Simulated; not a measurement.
# HgBe, PBE: a self-consistent calculation at fixed positions

Program: an electronic-structure code (development build), plane waves with its own PAW datasets. The cell is a known structure type with other elements put in, at an estimated volume. It was generated, and needn't be a real material.

## Input

Lengths are in Å, energies in eV and positions fractional. Keys for the starting density, mixing and convergence are left out.

```yaml
crystal:
  lattice:
    - [3.058523, 0.0, 0.0]
    - [0.0, 3.058523, 0.0]
    - [0.0, 0.0, 3.058523]
  atoms:
    - { symbol: Hg, position: [0.0, 0.0, 0.0] }
    - { symbol: Be, position: [0.5, 0.5, 0.5] }
kpoints:
  mp_grid: { grid: [6, 6, 6], shift: [0.5, 0.5, 0.5] }
magnetization:
  spin_polarized: false
scf:
  occupations: { method: fermi_dirac }
  lower_state_search: "off"
hamiltonian:
  pseudopotentials: { kind: paw }
  xc: pbe
basis:
  ecutwfc: 420
```

## Result

- Free energy: -13905.0270 eV per cell, -6952.5135 eV per atom (its zero depends on the PAW datasets)
- Energy extrapolated to zero smearing: -13905.0241 eV per cell
- Valence electrons: 22
- k-points at the start of the run: 10
- Spin: not polarised

Electrons near each atom are the smooth valence density's integral over a sphere (radii in Å: Hg 1.40, Be 1.31). The spheres may overlap, only waves up to 11 Å⁻¹ are summed, and the values aren't ionic charges.

| Atom | Electrons |
|---|---|
| Hg 1 | 18.80 |
| Be 2 | 1.71 |

Long-wave Fourier components of the smooth valence density, as its integral over the cell times exp(-iG·r), in electrons:

| h k l | d, Å | Re | Im |
|---|---|---|---|
| 0 0 1 | 3.058 | 12.1 | 0.00 |
| 0 1 0 | 3.058 | 12.1 | 0.00 |
| 1 0 0 | 3.058 | 12.1 | 0.00 |
| 0 1 1 | 2.163 | 8.72 | 0.00 |
| 0 1 -1 | 2.163 | 8.72 | 0.00 |
| 1 0 1 | 2.163 | 8.72 | 0.00 |
| 1 0 -1 | 2.163 | 8.72 | 0.00 |
| 1 1 0 | 2.163 | 8.72 | 0.00 |
| 1 -1 0 | 2.163 | 8.72 | 0.00 |
| 1 1 1 | 1.766 | 6.25 | 0.00 |
| 1 1 -1 | 1.766 | 6.25 | 0.00 |
| 1 -1 1 | 1.766 | 6.25 | 0.00 |
| 1 -1 -1 | 1.766 | 6.25 | 0.00 |
| 0 0 2 | 1.529 | 4.45 | 0.00 |

This state isn't known to be the ground state.
